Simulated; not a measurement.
# Mn, PBE: a self-consistent calculation at fixed positions

Program: an electronic-structure code (development build), plane waves with its own PAW datasets. The system is an isolated atom, molecule or cluster in a periodic box.

## Input

Lengths are in Å, energies in eV and positions fractional. Keys for the starting density, mixing and convergence are left out.

```yaml
crystal:
  lattice:
    - [7.241868, 0.0, 0.0]
    - [0.0, 9.602864, 0.0]
    - [0.0, 0.0, 9.017471]
  atoms:
    - { symbol: Mn, position: [0.705648, 0.487016, 0.116607] }
kpoints:
  mp_grid: { grid: [1, 1, 1], shift: [0.0, 0.0, 0.0] }
magnetization:
  spin_polarized: false
scf:
  occupations: { method: fermi_dirac }
  lower_state_search: "off"
hamiltonian:
  pseudopotentials: { kind: paw }
  xc: pbe
basis:
  ecutwfc: 420
```

## Result

- Free energy: -3890.8052 eV per cell, -3890.8052 eV per atom (its zero depends on the PAW datasets)
- Energy extrapolated to zero smearing: -3890.3999 eV per cell
- Valence electrons: 15
- k-points at the start of the run: 1
- Spin: not polarised

Electrons near each atom are the smooth valence density's integral over a sphere (radii in Å: Mn 1.40). The spheres may overlap, only waves up to 11 Å⁻¹ are summed, and the values aren't ionic charges.

| Atom | Electrons |
|---|---|
| Mn 1 | 13.68 |

Long-wave Fourier components of the smooth valence density, as its integral over the cell times exp(-iG·r), in electrons:

| h k l | d, Å | Re | Im |
|---|---|---|---|
| 0 1 0 | 9.603 | -14.2 | -1.16 |
| 0 0 1 | 9.018 | 10.6 | -9.50 |
| 1 0 0 | 7.242 | -3.79 | 13.3 |
| 0 1 1 | 6.574 | -10.8 | 8.24 |
| 0 1 -1 | 6.574 | -9.33 | -9.88 |
| 1 1 0 | 5.782 | 4.66 | -12.4 |
| 1 -1 0 | 5.782 | 2.59 | -13.0 |
| 1 0 1 | 5.646 | 5.77 | 11.8 |
| 1 0 -1 | 5.646 | -11.2 | 6.98 |
| 1 1 1 | 4.867 | -4.61 | -11.8 |
| 1 1 -1 | 4.867 | 11.3 | -5.83 |
| 1 -1 1 | 4.867 | -6.47 | -10.9 |
| 1 -1 -1 | 4.867 | 10.2 | -7.58 |
| 0 2 0 | 4.801 | 12.5 | 2.05 |

This state isn't known to be the ground state.
